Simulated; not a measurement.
# Hf2H8Al2, PBE with spin-orbit coupling: a self-consistent calculation at fixed positions

Program: an electronic-structure code (development build), plane waves with its own PAW datasets. The cell is a known structure type with other elements put in, at an estimated volume. It was generated, and needn't be a real material.

## Input

Lengths are in Å, energies in eV and positions fractional. Keys for the starting density, mixing and convergence are left out.

```yaml
crystal:
  lattice:
    - [0.0, 4.926833, 0.0]
    - [4.926833, 0.0, 0.0]
    - [2.463417, 2.463417, -5.731223]
  atoms:
    - { symbol: Hf, position: [0.375, 0.125, 0.75] }
    - { symbol: Hf, position: [0.625, 0.875, 0.25] }
    - { symbol: H, position: [0.8952, 0.7999, 0.9182] }
    - { symbol: H, position: [0.2999, 0.1866, 0.4182] }
    - { symbol: H, position: [0.6866, 0.2819, 0.9182] }
    - { symbol: H, position: [0.7819, 0.3952, 0.4182] }
    - { symbol: H, position: [0.1048, 0.2001, 0.0818] }
    - { symbol: H, position: [0.7001, 0.8134, 0.5818] }
    - { symbol: H, position: [0.3134, 0.7181, 0.0818] }
    - { symbol: H, position: [0.2181, 0.6048, 0.5818] }
    - { symbol: Al, position: [0.875, 0.625, 0.75] }
    - { symbol: Al, position: [0.125, 0.375, 0.25] }
kpoints:
  mp_grid: { grid: [4, 4, 3], shift: [0.5, 0.5, 0.5] }
magnetization:
  noncollinear: true
  spin_orbit: true
scf:
  occupations: { method: fermi_dirac }
hamiltonian:
  pseudopotentials: { kind: paw_fr }
  xc: pbe
basis:
  ecutwfc: 420
```

## Result

- Free energy: -32677.5651 eV per cell, -2723.1304 eV per atom (its zero depends on the PAW datasets)
- Energy extrapolated to zero smearing: -32677.4709 eV per cell
- Valence electrons: 66
- k-points at the start of the run: 24
- Spin: spinor wavefunctions, with every site's spin moment under 0.01 μB

Electrons near each atom are the smooth valence density's integral over a sphere (radii in Å: Hf 1.40, H 0.66, Al 1.40). The spheres may overlap, only waves up to 11 Å⁻¹ are summed, and the values aren't ionic charges.

| Atom | Electrons |
|---|---|
| Hf 1 | 23.64 |
| Hf 2 | 23.64 |
| H 3 | 0.66 |
| H 4 | 0.67 |
| H 5 | 0.66 |
| H 6 | 0.67 |
| H 7 | 0.66 |
| H 8 | 0.67 |
| H 9 | 0.66 |
| H 10 | 0.67 |
| Al 11 | 2.31 |
| Al 12 | 2.31 |

Long-wave Fourier components of the smooth valence density, as its integral over the cell times exp(-iG·r), in electrons:

| h k l | d, Å | Re | Im |
|---|---|---|---|
| 0 1 0 | 4.526 | 27.5 | 0.00 |
| 0 1 1 | 4.526 | 27.5 | 0.00 |
| 1 0 0 | 4.526 | -27.5 | 0.00 |
| 1 0 1 | 4.526 | 27.5 | 0.00 |
| 0 1 2 | 3.019 | -22.1 | 0.00 |
| 0 1 -1 | 3.019 | -22.1 | 0.00 |
| 1 0 2 | 3.019 | 22.1 | 0.00 |
| 1 0 -1 | 3.019 | -22.1 | 0.00 |
| 1 1 0 | 2.977 | -35.1 | 0.00 |
| 1 -1 1 | 2.977 | 35.1 | 0.00 |
| 1 -1 -1 | 2.977 | -35.1 | 0.00 |
| 1 1 2 | 2.977 | 35.1 | 0.00 |
| 0 0 2 | 2.866 | -31.4 | 0.00 |
| 0 2 1 | 2.463 | 28.4 | 0.00 |

This state isn't known to be the ground state.
